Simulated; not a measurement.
# Bi2YI3O6La2, a composed functional: a self-consistent calculation at fixed positions

Program: an electronic-structure code (development build), plane waves with its own PAW datasets. The cell is a stack of two films. It was generated, and needn't be a real material.

## Input

Lengths are in Å, energies in eV and positions fractional. Keys for the starting density, mixing and convergence are left out.

```yaml
crystal:
  lattice:
    - [9.234492, 0.052157, -0.065238]
    - [0.022456, 3.937958, 0.002055]
    - [-0.058949, 0.004313, 8.50596]
  atoms:
    - { symbol: Bi, position: [0.963848, 0.718635, 0.350493] }
    - { symbol: Bi, position: [0.506904, 0.683014, 0.344973] }
    - { symbol: "Y", position: [0.238962, 0.241999, 0.10952] }
    - { symbol: I, position: [0.739677, 0.216512, 0.111617] }
    - { symbol: O, position: [0.099773, 0.682768, 0.109226] }
    - { symbol: O, position: [0.082228, 0.192896, 0.326461] }
    - { symbol: O, position: [0.370244, 0.735447, 0.113086] }
    - { symbol: O, position: [0.40481, 0.131885, 0.338122] }
    - { symbol: La, position: [0.779154, 0.76133, 0.850257] }
    - { symbol: La, position: [0.487518, 0.216963, 0.575831] }
    - { symbol: O, position: [0.619454, 0.71043, 0.571222] }
    - { symbol: O, position: [0.617189, 0.27814, 0.820641] }
    - { symbol: I, position: [0.284135, 0.819718, 0.832109] }
    - { symbol: I, position: [0.96909, 0.290442, 0.598306] }
kpoints:
  mp_grid: { grid: [2, 5, 2], shift: [0.0, 0.0, 0.0] }
magnetization:
  spin_polarized: false
scf:
  occupations: { method: fermi_dirac }
  lower_state_search: "off"
hamiltonian:
  pseudopotentials: { kind: paw }
  xc: { exchange: rpbe, correlation: lda }
basis:
  ecutwfc: 420
```

## Result

- Free energy: -67782.6708 eV per cell, -4841.6193 eV per atom (its zero depends on the PAW datasets)
- Energy extrapolated to zero smearing: -67782.6081 eV per cell
- Valence electrons: 150
- k-points at the start of the run: 12
- Spin: not polarised

Electrons near each atom are the smooth valence density's integral over a sphere (radii in Å: Bi 1.40, Y 1.40, I 1.40, O 0.95, La 1.40). The spheres may overlap, only waves up to 11 Å⁻¹ are summed, and the values aren't ionic charges.

| Atom | Electrons |
|---|---|
| Bi 1 | 12.76 |
| Bi 2 | 13.15 |
| Y 3 | 8.96 |
| I 4 | 15.29 |
| O 5 | 5.64 |
| O 6 | 5.69 |
| O 7 | 5.66 |
| O 8 | 5.83 |
| La 9 | 8.22 |
| La 10 | 8.60 |
| O 11 | 5.75 |
| O 12 | 5.64 |
| I 13 | 15.23 |
| I 14 | 15.31 |

Long-wave Fourier components of the smooth valence density, as its integral over the cell times exp(-iG·r), in electrons:

| h k l | d, Å | Re | Im |
|---|---|---|---|
| 1 0 0 | 9.233 | -3.99 | -0.14 |
| 0 0 1 | 8.505 | -3.37 | -13.5 |
| 1 0 -1 | 6.300 | 1.04 | -3.53 |
| 1 0 1 | 6.213 | -6.81 | -9.03 |
| 2 0 0 | 4.617 | 7.70 | 4.83 |
| 0 0 2 | 4.253 | -7.83 | -2.05 |
| 2 0 -1 | 4.082 | -50.3 | 9.60 |
| 2 0 1 | 4.034 | -51.5 | -15.4 |
| 0 1 0 | 3.938 | 1.14 | 0.31 |
| 1 0 -2 | 3.883 | -5.82 | 15.0 |
| 1 0 2 | 3.842 | 9.64 | -1.94 |
| 1 1 0 | 3.637 | 7.55 | -13.6 |
| 1 -1 0 | 3.607 | -15.8 | 0.76 |
| 0 1 1 | 3.575 | 5.35 | 5.47 |

This state isn't known to be the ground state.
